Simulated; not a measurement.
# Cr, a composed functional: a self-consistent calculation at fixed positions

Program: an electronic-structure code (development build), plane waves with its own PAW datasets. The system is an isolated atom, molecule or cluster in a periodic box.

## Input

Lengths are in Å, energies in eV and positions fractional. Keys for the starting density, mixing and convergence are left out.

```yaml
crystal:
  lattice:
    - [10.283534, 0.0, 0.0]
    - [0.0, 10.283534, 0.0]
    - [0.0, 0.0, 10.283534]
  atoms:
    - { symbol: Cr, position: [0.5, 0.5, 0.5], spin: 6.0 }
kpoints:
  mp_grid: { grid: [1, 1, 1], shift: [0.0, 0.0, 0.0] }
magnetization:
  spin_polarized: true
scf:
  occupations: { method: gaussian, width: 0.0862 }
hamiltonian:
  pseudopotentials: { kind: paw }
  xc: { exchange: { slater: 0.87, rpw86: 0.13 }, correlation: vwn5 }
basis:
  ecutwfc: 420
```

## Result

- Free energy: -3331.4754 eV per cell, -3331.4754 eV per atom (its zero depends on the PAW datasets)
- Energy extrapolated to zero smearing: -3331.4754 eV per cell
- Valence electrons: 14
- k-points at the start of the run: 1
- Spin: collinear
- Total spin moment of the cell: about 6.0 μB

Electrons near each atom are the smooth valence density's integral over a sphere (radii in Å: Cr 1.40). The spheres may overlap, only waves up to 11 Å⁻¹ are summed, and the values aren't ionic charges. The spin moments are the program's own, from other spheres that don't overlap.

| Atom | Electrons | Spin moment, μB |
|---|---|---|
| Cr 1 | 12.78 | 6.00 |

Long-wave Fourier components of the smooth valence density, as its integral over the cell times exp(-iG·r), in electrons:

| h k l | d, Å | Re | Im |
|---|---|---|---|
| 0 0 1 | 10.284 | -13.4 | 0.00 |
| 0 1 0 | 10.284 | -13.4 | 0.00 |
| 1 0 0 | 10.284 | -13.4 | 0.00 |
| 0 1 1 | 7.272 | 12.9 | 0.00 |
| 0 1 -1 | 7.272 | 12.9 | 0.00 |
| 1 0 1 | 7.272 | 12.9 | 0.00 |
| 1 0 -1 | 7.272 | 12.9 | 0.00 |
| 1 1 0 | 7.272 | 12.9 | 0.00 |
| 1 -1 0 | 7.272 | 12.9 | 0.00 |
| 1 1 1 | 5.937 | -12.4 | 0.00 |
| 1 1 -1 | 5.937 | -12.4 | 0.00 |
| 1 -1 1 | 5.937 | -12.4 | 0.00 |
| 1 -1 -1 | 5.937 | -12.4 | 0.00 |
| 0 0 2 | 5.142 | 12.0 | 0.00 |

This state isn't known to be the ground state.
